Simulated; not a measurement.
# Pt4Se6, PBE: a self-consistent calculation at fixed positions

Program: an electronic-structure code (development build), plane waves with its own PAW datasets. The cell is a known structure type with other elements put in, then strained and with its atoms displaced. It was generated, and needn't be a real material.

## Input

Lengths are in Å, energies in eV and positions fractional. Keys for the starting density, mixing and convergence are left out.

```yaml
crystal:
  lattice:
    - [6.264663, -0.022409, 0.011432]
    - [-3.151739, 5.629749, -0.047866]
    - [-3.128265, 1.839198, 5.778515]
  atoms:
    - { symbol: Pt, position: [0.322576, 0.66318, 0.9852] }
    - { symbol: Pt, position: [0.66979, 0.329497, 0.997517] }
    - { symbol: Pt, position: [0.0131, 0.010344, 0.000167] }
    - { symbol: Se, position: [0.598145, 0.734413, 0.756948] }
    - { symbol: Se, position: [0.253285, 0.102334, 0.742179] }
    - { symbol: Se, position: [0.905264, 0.42338, 0.756924] }
    - { symbol: Se, position: [0.420233, 0.268385, 0.244595] }
    - { symbol: Se, position: [0.742509, 0.898793, 0.265143] }
    - { symbol: Se, position: [0.118802, 0.593361, 0.258561] }
    - { symbol: Pt, position: [0.484144, 0.485455, 0.491193] }
kpoints:
  mp_grid: { grid: [4, 4, 3], shift: [0.0, 0.0, 0.5] }
magnetization:
  spin_polarized: false
scf:
  occupations: { method: fermi_dirac }
  lower_state_search: "off"
hamiltonian:
  pseudopotentials: { kind: paw }
  xc: pbe
basis:
  ecutwfc: 420
```

## Result

- Free energy: -82907.5015 eV per cell, -8290.7501 eV per atom (its zero depends on the PAW datasets)
- Energy extrapolated to zero smearing: -82907.4166 eV per cell
- Valence electrons: 168
- k-points at the start of the run: 26
- Spin: not polarised

Electrons near each atom are the smooth valence density's integral over a sphere (radii in Å: Pt 1.40, Se 1.40). The spheres may overlap, only waves up to 11 Å⁻¹ are summed, and the values aren't ionic charges.

| Atom | Electrons |
|---|---|
| Pt 1 | 17.10 |
| Pt 2 | 17.12 |
| Pt 3 | 16.99 |
| Se 4 | 15.06 |
| Se 5 | 15.11 |
| Se 6 | 15.22 |
| Se 7 | 15.16 |
| Se 8 | 14.99 |
| Se 9 | 15.18 |
| Pt 10 | 17.35 |

Long-wave Fourier components of the smooth valence density, as its integral over the cell times exp(-iG·r), in electrons:

| h k l | d, Å | Re | Im |
|---|---|---|---|
| 0 0 1 | 5.798 | 29.9 | 0.83 |
| 0 1 0 | 5.370 | -19.5 | -1.50 |
| 1 -1 -1 | 5.218 | -20.1 | -0.75 |
| 1 0 0 | 5.199 | -16.5 | -3.34 |
| 0 1 1 | 4.687 | 14.7 | -1.44 |
| 1 -1 0 | 4.663 | 18.5 | -0.07 |
| 1 0 -1 | 4.630 | 17.6 | -2.19 |
| 0 1 -1 | 3.464 | 9.01 | -0.33 |
| 1 0 1 | 3.393 | 9.32 | 2.43 |
| 1 -1 -2 | 3.391 | 12.5 | 1.36 |
| 1 -2 -1 | 3.224 | 13.2 | -3.31 |
| 1 1 0 | 3.205 | 13.6 | 3.11 |
| 2 -1 -1 | 3.132 | 10.0 | -0.08 |
| 1 -1 1 | 2.952 | -8.73 | -1.01 |

This state isn't known to be the ground state.
